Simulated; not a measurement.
# V4Zr2, r2SCAN: a self-consistent calculation at fixed positions

Program: an electronic-structure code (development build), plane waves with its own PAW datasets. The cell is a slab in vacuum. It was generated, and needn't be a real material.

## Input

Lengths are in Å, energies in eV and positions fractional. Keys for the starting density, mixing and convergence are left out.

```yaml
crystal:
  lattice:
    - [5.009536, 0.0, 0.0]
    - [2.440166, -4.528318, 0.0]
    - [0.0, 0.0, 11.794296]
  atoms:
    - { symbol: V, position: [0.860506, 0.862239, 0.313449] }
    - { symbol: V, position: [0.366354, 0.877665, 0.290363] }
    - { symbol: V, position: [0.891614, 0.377163, 0.300483] }
    - { symbol: V, position: [0.692663, 0.726481, 0.108227] }
    - { symbol: Zr, position: [0.073339, 0.092517, 0.059275] }
    - { symbol: Zr, position: [0.343628, 0.413724, 0.170735] }
kpoints:
  mp_grid: { grid: [4, 4, 1], shift: [0.5, 0.0, 0.0] }
magnetization:
  spin_polarized: false
scf:
  occupations: { method: cold, width: 0.0191 }
  lower_state_search: "off"
hamiltonian:
  pseudopotentials: { kind: paw }
  xc: r2scan
basis:
  ecutwfc: 500
```

## Result

- Free energy: -20050.3016 eV per cell, -3341.7169 eV per atom (its zero depends on the PAW datasets)
- Energy extrapolated to zero smearing: -20050.3017 eV per cell
- Valence electrons: 76
- k-points at the start of the run: 8
- Spin: not polarised

Electrons near each atom are the smooth valence density's integral over a sphere (radii in Å: V 1.40, Zr 1.40). The spheres may overlap, only waves up to 11 Å⁻¹ are summed, and the values aren't ionic charges.

| Atom | Electrons |
|---|---|
| V 1 | 12.17 |
| V 2 | 12.27 |
| V 3 | 12.17 |
| V 4 | 12.04 |
| Zr 5 | 9.96 |
| Zr 6 | 10.05 |

Long-wave Fourier components of the smooth valence density, as its integral over the cell times exp(-iG·r), in electrons:

| h k l | d, Å | Re | Im |
|---|---|---|---|
| 0 0 1 | 11.794 | 13.8 | -57.8 |
| 0 0 2 | 5.897 | -23.1 | -5.84 |
| 0 1 0 | 4.528 | 4.85 | 9.25 |
| 1 0 0 | 4.410 | 6.72 | 5.63 |
| 1 1 0 | 4.357 | -7.12 | -14.1 |
| 0 1 1 | 4.227 | 7.85 | -2.52 |
| 0 1 -1 | 4.227 | -8.62 | 0.88 |
| 1 0 1 | 4.131 | 3.07 | -5.59 |
| 1 0 -1 | 4.131 | -6.11 | 1.27 |
| 1 1 1 | 4.087 | -10.8 | 1.64 |
| 1 1 -1 | 4.087 | 6.78 | -10.6 |
| 0 0 3 | 3.931 | 14.8 | 1.61 |
| 0 1 2 | 3.592 | 1.42 | 1.35 |
| 0 1 -2 | 3.592 | 3.63 | -10.3 |

This state isn't known to be the ground state.
